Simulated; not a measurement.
# Mg2Ti4O10, PBEsol: a self-consistent calculation at fixed positions

Program: an electronic-structure code (development build), plane waves with its own PAW datasets. The cell matches entry 2002319 of the Crystallography Open Database, at 1.049 times its volume per atom.

## Input

Lengths are in Å, energies in eV and positions fractional. Keys for the starting density, mixing and convergence are left out.

```yaml
crystal:
  lattice:
    - [1.90256484, 4.94209634, 0.0]
    - [1.90256484, -4.94209634, 0.0]
    - [0.0, 0.0, -10.15039935]
  atoms:
    - { symbol: Mg, position: [0.1943, 0.8057, 0.75] }
    - { symbol: Mg, position: [0.8057, 0.1943, 0.25] }
    - { symbol: Ti, position: [0.1341, 0.8659, 0.4343] }
    - { symbol: Ti, position: [0.8659, 0.1341, 0.9343] }
    - { symbol: Ti, position: [0.8659, 0.1341, 0.5657] }
    - { symbol: Ti, position: [0.1341, 0.8659, 0.0657] }
    - { symbol: O, position: [0.7775, 0.2225, 0.75] }
    - { symbol: O, position: [0.2225, 0.7775, 0.25] }
    - { symbol: O, position: [0.0458, 0.9542, 0.886] }
    - { symbol: O, position: [0.9542, 0.0458, 0.386] }
    - { symbol: O, position: [0.9542, 0.0458, 0.114] }
    - { symbol: O, position: [0.0458, 0.9542, 0.614] }
    - { symbol: O, position: [0.313, 0.687, 0.9362] }
    - { symbol: O, position: [0.687, 0.313, 0.4362] }
    - { symbol: O, position: [0.687, 0.313, 0.0638] }
    - { symbol: O, position: [0.313, 0.687, 0.5638] }
kpoints:
  mp_grid: { grid: [5, 5, 2], shift: [0.5, 0.5, 0.0] }
magnetization:
  spin_polarized: false
scf:
  occupations: { method: gaussian, width: 0.0803 }
  lower_state_search: "off"
hamiltonian:
  pseudopotentials: { kind: paw }
  xc: pbesol
basis:
  ecutwfc: 420
```

## Result

- Free energy: -19351.3213 eV per cell, -1209.4576 eV per atom (its zero depends on the PAW datasets)
- Energy extrapolated to zero smearing: -19351.3213 eV per cell
- Valence electrons: 128
- k-points at the start of the run: 18
- Spin: not polarised

Electrons near each atom are the smooth valence density's integral over a sphere (radii in Å: Mg 1.40, Ti 1.40, O 0.95). The spheres may overlap, only waves up to 11 Å⁻¹ are summed, and the values aren't ionic charges.

| Atom | Electrons |
|---|---|
| Mg 1 | 9.63 |
| Mg 2 | 9.63 |
| Ti 3 | 11.74 |
| Ti 4 | 11.74 |
| Ti 5 | 11.74 |
| Ti 6 | 11.74 |
| O 7 | 5.70 |
| O 8 | 5.70 |
| O 9 | 5.71 |
| O 10 | 5.71 |
| O 11 | 5.71 |
| O 12 | 5.71 |
| O 13 | 5.72 |
| O 14 | 5.72 |
| O 15 | 5.72 |
| O 16 | 5.72 |

Long-wave Fourier components of the smooth valence density, as its integral over the cell times exp(-iG·r), in electrons:

| h k l | d, Å | Re | Im |
|---|---|---|---|
| 0 0 2 | 5.075 | 16.3 | 0.00 |
| 1 -1 0 | 4.942 | -24.4 | 0.00 |
| 1 -1 1 | 4.443 | -5.79 | 0.00 |
| 1 -1 -1 | 4.443 | 5.79 | 0.00 |
| 0 1 0 | 3.551 | 39.5 | 0.00 |
| 1 0 0 | 3.551 | 39.5 | 0.00 |
| 1 -1 2 | 3.541 | 11.1 | 0.00 |
| 1 -1 -2 | 3.541 | 11.1 | 0.00 |
| 0 1 1 | 3.352 | -5.67 | 0.00 |
| 0 1 -1 | 3.352 | 5.67 | 0.00 |
| 1 0 1 | 3.352 | 5.67 | 0.00 |
| 1 0 -1 | 3.352 | -5.67 | 0.00 |
| 0 1 2 | 2.910 | 3.86 | 0.00 |
| 0 1 -2 | 2.910 | 3.86 | 0.00 |

This state isn't known to be the ground state.
